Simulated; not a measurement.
# PbNiF6, a composed functional +U: a self-consistent calculation at fixed positions

Program: an electronic-structure code (development build), plane waves with its own PAW datasets. The cell is strained, with displaced atoms. It was generated, and needn't be a real material.

## Input

Lengths are in Å, energies in eV and positions fractional. Keys for the starting density, mixing and convergence are left out.

```yaml
crystal:
  lattice:
    - [2.725874, 4.654855, 0.007459]
    - [-2.429805, 4.483919, 0.083893]
    - [-0.167153, -2.999013, 4.468825]
  atoms:
    - { symbol: Pb, position: [0.51556, 0.505525, 0.500783] }
    - { symbol: Ni, position: [0.991642, 0.018012, 0.009864] }
    - { symbol: F, position: [0.239201, 0.606145, 0.776367] }
    - { symbol: F, position: [0.925891, 0.242304, 0.728122] }
    - { symbol: F, position: [0.642916, 0.921195, 0.776649] }
    - { symbol: F, position: [0.74226, 0.417844, 0.251495] }
    - { symbol: F, position: [0.096637, 0.77389, 0.279044] }
    - { symbol: F, position: [0.362825, 0.083244, 0.2348] }
kpoints:
  mp_grid: { grid: [4, 4, 4], shift: [0.0, 0.5, 0.5] }
magnetization:
  spin_polarized: false
scf:
  occupations: { method: gaussian, width: 0.0191 }
  lower_state_search: "off"
hamiltonian:
  pseudopotentials: { kind: paw }
  xc: { exchange: r2scan, correlation: pbe }
  hubbard: { projectors: atomic, sites: [{ species: Ni, l: d, u_eff: 6.27 }] }
basis:
  ecutwfc: 500
```

## Result

- Free energy: -22618.2944 eV per cell, -2827.2868 eV per atom (its zero depends on the PAW datasets)
- Energy extrapolated to zero smearing: -22618.2944 eV per cell
- Valence electrons: 74
- k-points at the start of the run: 32
- Spin: not polarised

Electrons near each atom are the smooth valence density's integral over a sphere (radii in Å: Pb 1.40, Ni 1.38, F 0.96). The spheres may overlap, only waves up to 11 Å⁻¹ are summed, and the values aren't ionic charges.

| Atom | Electrons |
|---|---|
| Pb 1 | 12.07 |
| Ni 2 | 17.87 |
| F 3 | 6.69 |
| F 4 | 6.75 |
| F 5 | 6.77 |
| F 6 | 6.77 |
| F 7 | 6.76 |
| F 8 | 6.74 |

Eigenvalues of the Hubbard occupation matrices (for one spin):

- Ni 2 3d: 0.22 0.98 1.00 1.00 1.00

Long-wave Fourier components of the smooth valence density, as its integral over the cell times exp(-iG·r), in electrons:

| h k l | d, Å | Re | Im |
|---|---|---|---|
| 0 0 1 | 4.497 | 6.09 | -0.97 |
| 1 0 0 | 4.343 | 8.50 | 1.07 |
| 1 1 -1 | 4.292 | 8.58 | 3.10 |
| 0 1 0 | 4.194 | 7.27 | -0.78 |
| 1 0 -1 | 3.838 | 24.2 | -0.99 |
| 1 1 0 | 3.818 | 26.0 | -2.66 |
| 0 1 -1 | 3.602 | 24.0 | -0.39 |
| 0 1 1 | 2.717 | 19.1 | -1.99 |
| 1 0 1 | 2.701 | 14.3 | -0.01 |
| 2 1 -1 | 2.697 | -0.31 | -0.38 |
| 1 1 -2 | 2.684 | 22.0 | -0.02 |
| 1 -1 0 | 2.573 | 6.88 | 0.99 |
| 1 2 -1 | 2.545 | 5.97 | -1.53 |
| 1 0 -2 | 2.346 | 2.95 | 2.83 |

This state isn't known to be the ground state.
